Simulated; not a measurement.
# InCs2Te6Bi, PBE: a self-consistent calculation at fixed positions

Program: an electronic-structure code (development build), plane waves with its own PAW datasets. The cell is a known structure type with other elements put in, then strained and with its atoms displaced. It was generated, and needn't be a real material.

## Input

Lengths are in Å, energies in eV and positions fractional. Keys for the starting density, mixing and convergence are left out.

```yaml
crystal:
  lattice:
    - [0.191495, 5.540418, 5.569954]
    - [5.495537, 0.004372, 5.757076]
    - [5.488209, 5.720214, 0.011699]
  atoms:
    - { symbol: In, position: [0.511054, 0.478135, 0.500847] }
    - { symbol: Cs, position: [0.236884, 0.256747, 0.250251] }
    - { symbol: Cs, position: [0.71159, 0.77553, 0.750844] }
    - { symbol: Te, position: [0.779588, 0.214727, 0.232775] }
    - { symbol: Te, position: [0.242756, 0.774733, 0.225453] }
    - { symbol: Te, position: [0.230819, 0.765643, 0.776935] }
    - { symbol: Te, position: [0.790439, 0.242432, 0.744342] }
    - { symbol: Te, position: [0.248187, 0.217052, 0.775304] }
    - { symbol: Te, position: [0.776055, 0.764119, 0.246129] }
    - { symbol: Bi, position: [0.013697, 0.976278, 0.007487] }
kpoints:
  mp_grid: { grid: [3, 3, 3], shift: [0.0, 0.5, 0.5] }
magnetization:
  spin_polarized: false
scf:
  occupations: { method: fermi_dirac, width: 0.0566 }
  lower_state_search: "off"
hamiltonian:
  pseudopotentials: { kind: paw }
  xc: pbe
basis:
  ecutwfc: 420
```

## Result

- Free energy: -71211.2055 eV per cell, -7121.1205 eV per atom (its zero depends on the PAW datasets)
- Energy extrapolated to zero smearing: -71211.1661 eV per cell
- Valence electrons: 142
- k-points at the start of the run: 14
- Spin: not polarised

Electrons near each atom are the smooth valence density's integral over a sphere (radii in Å: In 1.40, Cs 1.40, Te 1.40, Bi 1.40). The spheres may overlap, only waves up to 11 Å⁻¹ are summed, and the values aren't ionic charges.

| Atom | Electrons |
|---|---|
| In 1 | 11.39 |
| Cs 2 | 6.70 |
| Cs 3 | 6.71 |
| Te 4 | 14.25 |
| Te 5 | 14.24 |
| Te 6 | 14.33 |
| Te 7 | 14.13 |
| Te 8 | 14.16 |
| Te 9 | 14.22 |
| Bi 10 | 13.61 |

Long-wave Fourier components of the smooth valence density, as its integral over the cell times exp(-iG·r), in electrons:

| h k l | d, Å | Re | Im |
|---|---|---|---|
| 1 1 1 | 6.500 | 12.8 | -1.01 |
| 0 1 0 | 6.484 | 13.6 | 0.64 |
| 0 0 1 | 6.473 | 9.54 | -0.66 |
| 1 0 0 | 6.202 | 11.1 | -1.22 |
| 1 1 0 | 5.653 | 37.4 | -2.29 |
| 1 0 1 | 5.624 | 37.3 | -9.70 |
| 0 1 1 | 5.391 | 37.7 | 3.96 |
| 0 1 -1 | 4.052 | 6.43 | 5.08 |
| 1 2 1 | 3.975 | 6.93 | -0.37 |
| 1 1 2 | 3.960 | 6.24 | -2.76 |
| 2 1 1 | 3.924 | 6.82 | 7.69 |
| 1 0 -1 | 3.832 | 5.53 | -3.70 |
| 1 -1 0 | 3.827 | 5.75 | -1.76 |
| 1 2 0 | 3.447 | -3.05 | -0.09 |

This state isn't known to be the ground state.
